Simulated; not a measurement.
# F4Ge, PBE: a self-consistent calculation at fixed positions

Program: an electronic-structure code (development build), plane waves with its own PAW datasets. The cell is a crystal's, with a point defect. It was generated, and needn't be a real material.

## Input

Lengths are in Å, energies in eV and positions fractional. Keys for the starting density, mixing and convergence are left out.

```yaml
crystal:
  lattice:
    - [-2.770859, 2.787421, 2.859298]
    - [2.816168, -2.723313, 2.840498]
    - [2.728836, 2.68129, -2.79519]
  atoms:
    - { symbol: F, position: [0.349348, 0.357179, 0.353273] }
    - { symbol: F, position: [0.661654, 0.002164, 0.991449] }
    - { symbol: Ge, position: [0.99707, 0.999895, 0.635707] }
    - { symbol: F, position: [0.991684, 0.650809, 0.991034] }
    - { symbol: F, position: [0.003239, 0.99816, 0.988337] }
kpoints:
  mp_grid: { grid: [5, 5, 5], shift: [0.0, 0.0, 0.5] }
magnetization:
  spin_polarized: true
scf:
  occupations: { method: fermi_dirac }
hamiltonian:
  pseudopotentials: { kind: paw }
  xc: pbe
basis:
  ecutwfc: 420
```

## Result

- Free energy: -7516.7855 eV per cell, -1503.3571 eV per atom (its zero depends on the PAW datasets)
- Energy extrapolated to zero smearing: -7516.7733 eV per cell
- Valence electrons: 42
- k-points at the start of the run: 63
- Spin: collinear
- Total spin moment of the cell: about 2.0 μB

Electrons near each atom are the smooth valence density's integral over a sphere (radii in Å: F 0.96, Ge 1.40). The spheres may overlap, only waves up to 11 Å⁻¹ are summed, and the values aren't ionic charges. The spin moments are the program's own, from other spheres that don't overlap.

| Atom | Electrons | Spin moment, μB |
|---|---|---|
| F 1 | 6.54 | 0.42 |
| F 2 | 6.55 | 0.45 |
| Ge 3 | 13.06 | 0.00 |
| F 4 | 6.54 | 0.45 |
| F 5 | 6.82 | 0.46 |

Long-wave Fourier components of the smooth valence density, as its integral over the cell times exp(-iG·r), in electrons:

| h k l | d, Å | Re | Im |
|---|---|---|---|
| 0 1 0 | 4.006 | 15.3 | 0.15 |
| 1 0 0 | 3.991 | 15.9 | 0.61 |
| 1 0 -1 | 3.941 | 8.19 | -3.18 |
| 1 -1 0 | 3.923 | 16.0 | 0.31 |
| 0 1 -1 | 3.900 | 7.68 | -3.74 |
| 0 0 1 | 3.863 | 7.20 | 4.16 |
| 1 1 -1 | 2.849 | -9.63 | -2.77 |
| 1 -1 -1 | 2.772 | -9.85 | -3.21 |
| 1 -1 1 | 2.734 | -9.56 | 2.37 |
| 1 1 0 | 2.324 | 6.43 | 11.9 |
| 2 0 -1 | 2.311 | -1.09 | -14.4 |
| 0 2 -1 | 2.300 | -1.09 | -14.5 |
| 1 -2 0 | 2.284 | 5.62 | 11.2 |
| 0 1 1 | 2.277 | -0.48 | 14.5 |

This state isn't known to be the ground state.
